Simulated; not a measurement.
# O6Ba2B2Ca, a composed functional: a self-consistent calculation at fixed positions

Program: an electronic-structure code (development build), plane waves with its own PAW datasets. The cell matches entry 1510656 of the Crystallography Open Database, at 0.998 times its volume per atom.

## Input

Lengths are in Å, energies in eV and positions fractional. Keys for the starting density, mixing and convergence are left out.

```yaml
crystal:
  lattice:
    - [4.81401013, 2.71375083, 0.0]
    - [4.81401013, -2.71375083, 0.0]
    - [3.25243437, 0.0, -5.77685212]
  atoms:
    - { symbol: O, position: [0.278, 0.278, 0.822] }
    - { symbol: O, position: [0.722, 0.722, 0.178] }
    - { symbol: Ba, position: [0.21117, 0.21117, 0.31685] }
    - { symbol: Ba, position: [0.78883, 0.78883, 0.68315] }
    - { symbol: O, position: [0.297, 0.739, 0.7257] }
    - { symbol: O, position: [0.261, 0.703, 0.2743] }
    - { symbol: O, position: [0.703, 0.261, 0.2743] }
    - { symbol: O, position: [0.739, 0.297, 0.7257] }
    - { symbol: B, position: [0.437, 0.437, 0.752] }
    - { symbol: B, position: [0.563, 0.563, 0.248] }
    - { symbol: Ca, position: [0.0, 0.0, 0.0] }
kpoints:
  mp_grid: { grid: [4, 4, 3], shift: [0.0, 0.0, 0.0] }
magnetization:
  spin_polarized: false
scf:
  occupations: { method: tetrahedron }
  lower_state_search: "off"
hamiltonian:
  pseudopotentials: { kind: paw }
  xc: { exchange: { slater: 0.19, rpw86: 0.81 }, correlation: vwn5 }
basis:
  ecutwfc: 420
```

## Result

- Free energy: -17666.8029 eV per cell, -1606.0730 eV per atom (its zero depends on the PAW datasets)
- Valence electrons: 72
- k-points at the start of the run: 17
- Spin: not polarised

Electrons near each atom are the smooth valence density's integral over a sphere (radii in Å: O 0.95, Ba 1.40, B 1.15, Ca 1.40). The spheres may overlap, only waves up to 11 Å⁻¹ are summed, and the values aren't ionic charges.

| Atom | Electrons |
|---|---|
| O 1 | 5.89 |
| O 2 | 5.89 |
| Ba 3 | 7.39 |
| Ba 4 | 7.39 |
| O 5 | 5.89 |
| O 6 | 5.89 |
| O 7 | 5.89 |
| O 8 | 5.89 |
| B 9 | 5.29 |
| B 10 | 5.29 |
| Ca 11 | 8.69 |

Long-wave Fourier components of the smooth valence density, as its integral over the cell times exp(-iG·r), in electrons:

| h k l | d, Å | Re | Im |
|---|---|---|---|
| 0 0 1 | 5.777 | 3.93 | 0.00 |
| 1 1 1 | 4.647 | -2.37 | 0.00 |
| 0 1 0 | 4.557 | 1.03 | 0.00 |
| 1 0 0 | 4.557 | 1.03 | 0.00 |
| 1 1 0 | 4.195 | 10.6 | 0.00 |
| 0 1 1 | 4.157 | 6.43 | 0.00 |
| 1 0 1 | 4.157 | 6.43 | 0.00 |
| 1 1 2 | 3.232 | -4.74 | 0.00 |
| 0 1 -1 | 3.188 | 2.80 | 0.00 |
| 1 0 -1 | 3.188 | 2.80 | 0.00 |
| 0 0 2 | 2.888 | -23.8 | 0.00 |
| 1 1 -1 | 2.803 | 4.24 | 0.00 |
| 0 1 2 | 2.800 | 21.7 | 0.00 |
| 1 0 2 | 2.800 | 21.7 | 0.00 |

This state isn't known to be the ground state.
